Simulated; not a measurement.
# Y4C8, r2SCAN: a self-consistent calculation at fixed positions

Program: an electronic-structure code (development build), plane waves with its own PAW datasets. The cell is strained, with displaced atoms. It was generated, and needn't be a real material.

## Input

Lengths are in Å, energies in eV and positions fractional. Keys for the starting density, mixing and convergence are left out.

```yaml
crystal:
  lattice:
    - [1.878497, 1.882712, 3.162106]
    - [5.59786, -1.867894, -3.148551]
    - [1.8745, 5.638813, -3.154192]
  atoms:
    - { symbol: "Y", position: [0.996737, 0.993868, 0.996247] }
    - { symbol: "Y", position: [0.496371, 0.500037, 0.00361] }
    - { symbol: "Y", position: [0.751618, 0.255853, 0.497595] }
    - { symbol: "Y", position: [0.254563, 0.74221, 0.50977] }
    - { symbol: C, position: [0.248094, 0.155639, 0.303996] }
    - { symbol: C, position: [0.733307, 0.649322, 0.319981] }
    - { symbol: C, position: [0.005266, 0.404212, 0.812881] }
    - { symbol: C, position: [0.481246, 0.891145, 0.795447] }
    - { symbol: C, position: [0.498247, 0.100249, 0.190383] }
    - { symbol: C, position: [0.994111, 0.595055, 0.202015] }
    - { symbol: C, position: [0.246092, 0.342048, 0.702462] }
    - { symbol: C, position: [0.767871, 0.854724, 0.699079] }
kpoints:
  mp_grid: { grid: [5, 3, 3], shift: [0.0, 0.0, 0.0] }
magnetization:
  spin_polarized: false
scf:
  occupations: { method: tetrahedron }
  lower_state_search: "off"
hamiltonian:
  pseudopotentials: { kind: paw }
  xc: r2scan
basis:
  ecutwfc: 500
```

## Result

- Free energy: -17456.1423 eV per cell, -1454.6785 eV per atom (its zero depends on the PAW datasets)
- Valence electrons: 76
- k-points at the start of the run: 23
- Spin: not polarised

Electrons near each atom are the smooth valence density's integral over a sphere (radii in Å: Y 1.40, C 1.06). The spheres may overlap, only waves up to 11 Å⁻¹ are summed, and the values aren't ionic charges.

| Atom | Electrons |
|---|---|
| Y 1 | 8.80 |
| Y 2 | 8.81 |
| Y 3 | 8.81 |
| Y 4 | 8.85 |
| C 5 | 4.14 |
| C 6 | 4.08 |
| C 7 | 4.19 |
| C 8 | 4.15 |
| C 9 | 4.14 |
| C 10 | 4.07 |
| C 11 | 4.19 |
| C 12 | 4.14 |

Long-wave Fourier components of the smooth valence density, as its integral over the cell times exp(-iG·r), in electrons:

| h k l | d, Å | Re | Im |
|---|---|---|---|
| 0 0 1 | 6.457 | -0.13 | 0.61 |
| 0 1 0 | 6.456 | -0.92 | 0.26 |
| 0 1 1 | 5.237 | -0.34 | 0.47 |
| 0 1 -1 | 4.100 | 1.41 | -0.81 |
| 1 0 0 | 4.042 | 0.05 | -0.48 |
| 1 0 1 | 3.740 | 1.16 | 0.32 |
| 1 -1 0 | 3.674 | 0.34 | 0.27 |
| 1 1 1 | 3.243 | -0.24 | 1.26 |
| 1 -1 1 | 3.229 | 6.24 | -0.41 |
| 0 0 2 | 3.229 | 7.00 | 0.10 |
| 0 2 0 | 3.228 | -0.24 | 0.41 |
| 1 1 0 | 3.222 | 6.54 | -0.11 |
| 0 1 2 | 3.212 | -0.18 | -0.28 |
| 0 2 1 | 3.212 | 6.73 | 0.42 |

This state isn't known to be the ground state.
